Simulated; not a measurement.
# ZnCo3N, PBE +U with spin-orbit coupling: a self-consistent calculation at fixed positions

Program: an electronic-structure code (development build), plane waves with its own PAW datasets. The cell is a known structure type with other elements put in, then strained and with its atoms displaced. It was generated, and needn't be a real material.

## Input

Lengths are in Å, energies in eV and positions fractional. Keys for the starting density, mixing and convergence are left out.

```yaml
crystal:
  lattice:
    - [3.604777, -0.031248, -0.042585]
    - [-0.031248, 3.612699, 0.000769]
    - [-0.042585, 0.000769, 3.619741]
  atoms:
    - { symbol: Zn, position: [0.974936, 0.984327, 0.979424] }
    - { symbol: Co, position: [0.997072, 0.498095, 0.490589], spin: 3, spin_axis: [-0.01176, 0.00021, 0.99993] }
    - { symbol: Co, position: [0.492128, 0.991425, 0.497668], spin: -3, spin_axis: [-0.01176, 0.00021, 0.99993] }
    - { symbol: Co, position: [0.491124, 0.49046, 0.00372], spin: 3, spin_axis: [-0.01176, 0.00021, 0.99993] }
    - { symbol: "N", position: [0.496722, 0.505571, 0.500182] }
kpoints:
  mp_grid: { grid: [5, 5, 5], shift: [0.0, 0.5, 0.5] }
magnetization:
  noncollinear: true
  spin_orbit: true
scf:
  occupations: { method: fermi_dirac, width: 0.0295 }
hamiltonian:
  pseudopotentials: { kind: paw_fr }
  xc: pbe
  hubbard:
    projectors: all-electron-ortho-atomic
    sites: [{ species: Co, l: d, u_eff: 6.44 }]
basis:
  ecutwfc: 420
```

## Result

- Free energy: -19070.7363 eV per cell, -3814.1473 eV per atom (its zero depends on the PAW datasets)
- Energy extrapolated to zero smearing: -19070.7350 eV per cell
- Valence electrons: 68
- k-points at the start of the run: 125
- Spin: spinor wavefunctions
- Total spin moment of the cell: about (-0.3, -0.3, -0.4) μB

Electrons near each atom are the smooth valence density's integral over a sphere (radii in Å: Zn 1.40, Co 1.39, N 1.02). The spheres may overlap, only waves up to 11 Å⁻¹ are summed, and the values aren't ionic charges. The spin moments are the program's own, under a smooth weight round each atom that overlaps its neighbours', so an atom can show some of a neighbour's spin and they needn't add up to the total.

| Atom | Electrons | Spin moment (x, y, z), μB |
|---|---|---|
| Zn 1 | 11.80 | 0.01, 0.02, 0.02 |
| Co 2 | 17.95 | -0.37, -0.88, -0.86 |
| Co 3 | 17.96 | -0.45, -0.78, -0.83 |
| Co 4 | 17.80 | 0.46, 1.25, 1.20 |
| N 5 | 5.59 | -0.02, 0.06, 0.04 |

Eigenvalues of the Hubbard occupation matrices (spin and orbital together):

- Co 2 3d: 0.07 0.35 0.81 0.93 0.93 0.94 0.95 0.96 0.97 0.98
- Co 3 3d: 0.07 0.39 0.79 0.93 0.93 0.94 0.95 0.96 0.97 0.98
- Co 4 3d: 0.10 0.13 0.74 0.85 0.96 0.97 0.97 0.98 0.99 0.99

Long-wave Fourier components of the smooth valence density, as its integral over the cell times exp(-iG·r), in electrons:

| h k l | d, Å | Re | Im |
|---|---|---|---|
| 0 0 1 | 3.619 | -8.35 | -0.14 |
| 0 1 0 | 3.612 | -8.20 | 0.81 |
| 1 0 0 | 3.604 | -8.25 | 0.19 |
| 1 0 -1 | 2.584 | -0.89 | 0.25 |
| 1 -1 0 | 2.574 | -1.13 | 0.55 |
| 0 1 1 | 2.557 | -1.16 | 1.23 |
| 0 1 -1 | 2.557 | -0.92 | -2.31 |
| 1 1 0 | 2.529 | -1.40 | 1.65 |
| 1 0 1 | 2.524 | -1.27 | 1.68 |
| 1 -1 -1 | 2.114 | 34.5 | -1.13 |
| 1 1 -1 | 2.089 | 34.1 | 2.85 |
| 1 -1 1 | 2.081 | 34.0 | 1.58 |
| 1 1 1 | 2.057 | 33.2 | 5.43 |
| 0 0 2 | 1.810 | 33.6 | 2.35 |

A later search on this cell and these settings reached a state 5.5 meV per atom lower, so the state above isn't the ground state.
